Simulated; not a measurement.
# Fe2O4, r2SCAN: a self-consistent calculation at fixed positions

Program: an electronic-structure code (development build), plane waves with its own PAW datasets. The cell is a known structure type with other elements put in, at an estimated volume. It was generated, and needn't be a real material.

## Input

Lengths are in Å, energies in eV and positions fractional. Keys for the starting density, mixing and convergence are left out.

```yaml
crystal:
  lattice:
    - [4.50178617, 0.0, 0.0]
    - [0.0, 4.50178617, 0.0]
    - [0.0, 0.0, 2.95925669]
  atoms:
    - { symbol: Fe, position: [0.0, 0.0, 0.0], spin: 4.0 }
    - { symbol: Fe, position: [0.5, 0.5, 0.5], spin: 4.0 }
    - { symbol: O, position: [0.304, 0.304, 0.0] }
    - { symbol: O, position: [0.696, 0.696, 0.0] }
    - { symbol: O, position: [0.804, 0.196, 0.5] }
    - { symbol: O, position: [0.196, 0.804, 0.5] }
kpoints:
  mp_grid: { grid: [4, 4, 6], shift: [0.0, 0.0, 0.0] }
magnetization:
  spin_polarized: true
scf:
  occupations: { method: fermi_dirac }
hamiltonian:
  pseudopotentials: { kind: paw }
  xc: r2scan
basis:
  ecutwfc: 500
```

## Result

- Free energy: -11243.6533 eV per cell, -1873.9422 eV per atom (its zero depends on the PAW datasets)
- Energy extrapolated to zero smearing: -11243.6239 eV per cell
- Valence electrons: 56
- k-points at the start of the run: 24
- Spin: collinear
- Total spin moment of the cell: about 7.9 μB

Electrons near each atom are the smooth valence density's integral over a sphere (radii in Å: Fe 1.40, O 0.95). The spheres may overlap, only waves up to 11 Å⁻¹ are summed, and the values aren't ionic charges. The spin moments are the program's own, from other spheres that don't overlap.

| Atom | Electrons | Spin moment, μB |
|---|---|---|
| Fe 1 | 16.35 | 3.29 |
| Fe 2 | 16.35 | 3.29 |
| O 3 | 5.68 | 0.18 |
| O 4 | 5.68 | 0.18 |
| O 5 | 5.68 | 0.18 |
| O 6 | 5.68 | 0.18 |

Long-wave Fourier components of the smooth valence density, as its integral over the cell times exp(-iG·r), in electrons:

| h k l | d, Å | Re | Im |
|---|---|---|---|
| 1 1 0 | 3.183 | 24.8 | 0.00 |
| 1 -1 0 | 3.183 | 24.8 | 0.00 |
| 0 1 1 | 2.473 | 14.6 | 0.00 |
| 0 1 -1 | 2.473 | 14.6 | 0.00 |
| 1 0 1 | 2.473 | 14.6 | 0.00 |
| 1 0 -1 | 2.473 | 14.6 | 0.00 |
| 0 2 0 | 2.251 | 7.66 | 0.00 |
| 2 0 0 | 2.251 | 7.66 | 0.00 |
| 1 1 1 | 2.167 | -11.9 | 0.00 |
| 1 1 -1 | 2.167 | -11.9 | 0.00 |
| 1 -1 1 | 2.167 | 11.9 | 0.00 |
| 1 -1 -1 | 2.167 | 11.9 | 0.00 |
| 1 2 0 | 2.013 | 7.22 | 0.00 |
| 1 -2 0 | 2.013 | -7.22 | 0.00 |

This state isn't known to be the ground state.
